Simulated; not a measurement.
# Pb2P4, r2SCAN: a self-consistent calculation at fixed positions

Program: an electronic-structure code (development build), plane waves with its own PAW datasets. The cell is a known structure type with other elements put in, at an estimated volume. It was generated, and needn't be a real material.

## Input

Lengths are in Å, energies in eV and positions fractional. Keys for the starting density, mixing and convergence are left out.

```yaml
crystal:
  lattice:
    - [5.589048, 0.0, 0.0]
    - [0.0, 6.466651, 0.0]
    - [0.0, 0.0, 3.197389]
  atoms:
    - { symbol: Pb, position: [0.0, 0.0, 0.0] }
    - { symbol: Pb, position: [0.5, 0.5, 0.5] }
    - { symbol: P, position: [0.1634, 0.3723, 0.0] }
    - { symbol: P, position: [0.8366, 0.6277, 0.0] }
    - { symbol: P, position: [0.6634, 0.1277, 0.5] }
    - { symbol: P, position: [0.3366, 0.8723, 0.5] }
kpoints:
  mp_grid: { grid: [3, 3, 6], shift: [0.5, 0.0, 0.5] }
magnetization:
  spin_polarized: false
scf:
  occupations: { method: fermi_dirac, width: 0.0128 }
  lower_state_search: "off"
hamiltonian:
  pseudopotentials: { kind: paw }
  xc: r2scan
basis:
  ecutwfc: 500
```

## Result

- Free energy: -26872.9755 eV per cell, -4478.8293 eV per atom (its zero depends on the PAW datasets)
- Energy extrapolated to zero smearing: -26872.9742 eV per cell
- Valence electrons: 48
- k-points at the start of the run: 12
- Spin: not polarised

Electrons near each atom are the smooth valence density's integral over a sphere (radii in Å: Pb 1.40, P 1.39). The spheres may overlap, only waves up to 11 Å⁻¹ are summed, and the values aren't ionic charges.

| Atom | Electrons |
|---|---|
| Pb 1 | 12.36 |
| Pb 2 | 12.36 |
| P 3 | 4.52 |
| P 4 | 4.52 |
| P 5 | 4.52 |
| P 6 | 4.52 |

Long-wave Fourier components of the smooth valence density, as its integral over the cell times exp(-iG·r), in electrons:

| h k l | d, Å | Re | Im |
|---|---|---|---|
| 1 1 0 | 4.229 | 15.5 | 0.00 |
| 1 -1 0 | 4.229 | 15.5 | 0.00 |
| 0 2 0 | 3.233 | 15.8 | 0.00 |
| 0 1 1 | 2.866 | 9.97 | 0.00 |
| 0 1 -1 | 2.866 | 9.97 | 0.00 |
| 1 2 0 | 2.799 | 5.22 | 0.00 |
| 1 -2 0 | 2.799 | -5.22 | 0.00 |
| 2 0 0 | 2.795 | 11.0 | 0.00 |
| 1 0 1 | 2.775 | 16.7 | 0.00 |
| 1 0 -1 | 2.775 | 16.7 | 0.00 |
| 2 1 0 | 2.565 | -3.03 | 0.00 |
| 2 -1 0 | 2.565 | 3.03 | 0.00 |
| 1 1 1 | 2.550 | -2.74 | 0.00 |
| 1 1 -1 | 2.550 | -2.74 | 0.00 |

This state isn't known to be the ground state.
